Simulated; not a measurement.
# O12Re4, r2SCAN: a self-consistent calculation at fixed positions

Program: an electronic-structure code (development build), plane waves with its own PAW datasets. The cell matches entry 1523942 of the Crystallography Open Database, at 1.006 times its volume per atom.

## Input

Lengths are in Å, energies in eV and positions fractional. Keys for the starting density, mixing and convergence are left out.

```yaml
crystal:
  lattice:
    - [-3.71943893, 3.71943893, 3.71943893]
    - [3.71943893, -3.71943893, 3.71943893]
    - [3.71943893, 3.71943893, -3.71943893]
  atoms:
    - { symbol: O, position: [0.498, 0.273, 0.225] }
    - { symbol: O, position: [0.048, 0.273, 0.775] }
    - { symbol: O, position: [0.502, 0.727, 0.775] }
    - { symbol: O, position: [0.952, 0.727, 0.225] }
    - { symbol: O, position: [0.225, 0.498, 0.273] }
    - { symbol: O, position: [0.775, 0.048, 0.273] }
    - { symbol: O, position: [0.775, 0.502, 0.727] }
    - { symbol: O, position: [0.225, 0.952, 0.727] }
    - { symbol: O, position: [0.273, 0.225, 0.498] }
    - { symbol: O, position: [0.273, 0.775, 0.048] }
    - { symbol: O, position: [0.727, 0.775, 0.502] }
    - { symbol: O, position: [0.727, 0.225, 0.952] }
    - { symbol: Re, position: [0.5, 0.5, 0.5] }
    - { symbol: Re, position: [0.0, 0.0, 0.5] }
    - { symbol: Re, position: [0.5, 0.0, 0.0] }
    - { symbol: Re, position: [0.0, 0.5, 0.0] }
kpoints:
  mp_grid: { grid: [4, 4, 4], shift: [0.0, 0.0, 0.0] }
magnetization:
  spin_polarized: false
scf:
  occupations: { method: methfessel_paxton, width: 0.2927 }
  lower_state_search: "off"
hamiltonian:
  pseudopotentials: { kind: paw }
  xc: r2scan
basis:
  ecutwfc: 500
```

## Result

- Free energy: -50343.1768 eV per cell, -3146.4485 eV per atom (its zero depends on the PAW datasets)
- Energy extrapolated to zero smearing: -50343.1681 eV per cell
- Valence electrons: 132
- k-points at the start of the run: 8
- Spin: not polarised

Electrons near each atom are the smooth valence density's integral over a sphere (radii in Å: O 0.95, Re 1.40). The spheres may overlap, only waves up to 11 Å⁻¹ are summed, and the values aren't ionic charges.

| Atom | Electrons |
|---|---|
| O 1 | 5.83 |
| O 2 | 5.83 |
| O 3 | 5.83 |
| O 4 | 5.83 |
| O 5 | 5.83 |
| O 6 | 5.83 |
| O 7 | 5.83 |
| O 8 | 5.83 |
| O 9 | 5.83 |
| O 10 | 5.83 |
| O 11 | 5.83 |
| O 12 | 5.83 |
| Re 13 | 14.92 |
| Re 14 | 14.92 |
| Re 15 | 14.92 |
| Re 16 | 14.92 |

Long-wave Fourier components of the smooth valence density, as the integral over the cell of the density times exp(-iG·r), in electrons:

| h k l | d, Å | Re | Im |
|---|---|---|---|
| 0 0 1 | 5.260 | -0.23 | 0.00 |
| 0 1 0 | 5.260 | -0.23 | 0.00 |
| 0 1 -1 | 5.260 | -0.23 | 0.00 |
| 1 0 0 | 5.260 | -0.23 | 0.00 |
| 1 0 -1 | 5.260 | -0.23 | 0.00 |
| 1 -1 0 | 5.260 | -0.23 | 0.00 |
| 1 1 -1 | 3.719 | -56.2 | 0.00 |
| 1 -1 1 | 3.719 | -56.2 | 0.00 |
| 1 -1 -1 | 3.719 | -56.2 | 0.00 |
| 0 1 1 | 3.037 | -0.65 | 0.00 |
| 0 1 -2 | 3.037 | -0.65 | 0.00 |
| 0 2 -1 | 3.037 | -0.65 | 0.00 |
| 1 0 1 | 3.037 | -0.65 | 0.00 |
| 1 0 -2 | 3.037 | -0.65 | 0.00 |

This state isn't known to be the ground state.
